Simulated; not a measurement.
# O4SiClBi2, PBE: a self-consistent calculation at fixed positions

Program: an electronic-structure code (development build), plane waves with its own PAW datasets. The cell is a known structure type with other elements put in, then strained and with its atoms displaced. It was generated, and needn't be a real material.

## Input

Lengths are in Å, energies in eV and positions fractional. Keys for the starting density, mixing and convergence are left out.

```yaml
crystal:
  lattice:
    - [3.854397, -0.041573, -0.037648]
    - [-0.041573, 3.774, -0.044775]
    - [-0.086681, -0.10309, 8.722755]
  atoms:
    - { symbol: O, position: [0.507983, 0.987507, 0.835209] }
    - { symbol: O, position: [0.988722, 0.508507, 0.83345] }
    - { symbol: O, position: [0.513358, 0.00997, 0.152347] }
    - { symbol: O, position: [0.0077, 0.488018, 0.161194] }
    - { symbol: Si, position: [0.981059, 0.990497, 0.002261] }
    - { symbol: Cl, position: [0.991837, 0.012132, 0.493963] }
    - { symbol: Bi, position: [0.509828, 0.472114, 0.709256] }
    - { symbol: Bi, position: [0.510532, 0.495961, 0.290545] }
kpoints:
  mp_grid: { grid: [5, 5, 2], shift: [0.0, 0.5, 0.0] }
magnetization:
  spin_polarized: false
scf:
  occupations: { method: fermi_dirac, width: 0.1026 }
  lower_state_search: "off"
hamiltonian:
  pseudopotentials: { kind: paw }
  xc: pbe
basis:
  ecutwfc: 420
```

## Result

- Free energy: -28775.7379 eV per cell, -3596.9672 eV per atom (its zero depends on the PAW datasets)
- Energy extrapolated to zero smearing: -28775.6886 eV per cell
- Valence electrons: 65
- k-points at the start of the run: 26
- Spin: not polarised

Electrons near each atom are the smooth valence density's integral over a sphere (radii in Å: O 0.95, Si 1.40, Cl 1.28, Bi 1.40). The spheres may overlap, only waves up to 11 Å⁻¹ are summed, and the values aren't ionic charges.

| Atom | Electrons |
|---|---|
| O 1 | 5.63 |
| O 2 | 5.62 |
| O 3 | 5.61 |
| O 4 | 5.61 |
| Si 5 | 2.66 |
| Cl 6 | 6.22 |
| Bi 7 | 12.84 |
| Bi 8 | 12.75 |

Long-wave Fourier components of the smooth valence density, as its integral over the cell times exp(-iG·r), in electrons:

| h k l | d, Å | Re | Im |
|---|---|---|---|
| 0 0 1 | 8.720 | 2.33 | 0.07 |
| 0 0 2 | 4.360 | -20.6 | -0.19 |
| 1 0 0 | 3.853 | -13.1 | 2.43 |
| 0 1 0 | 3.772 | -12.9 | -2.19 |
| 1 0 -1 | 3.551 | 1.82 | 0.36 |
| 1 0 1 | 3.498 | 1.18 | -0.29 |
| 0 1 -1 | 3.493 | 1.84 | 0.73 |
| 0 1 1 | 3.433 | 2.15 | 0.87 |
| 1 0 -2 | 2.916 | 17.2 | -1.30 |
| 0 0 3 | 2.906 | -9.34 | -1.85 |
| 0 1 -2 | 2.887 | 19.2 | 0.96 |
| 1 0 2 | 2.859 | 16.0 | -0.48 |
| 0 1 2 | 2.820 | 15.5 | 1.06 |
| 1 -1 0 | 2.726 | 0.88 | -1.23 |

This state isn't known to be the ground state.
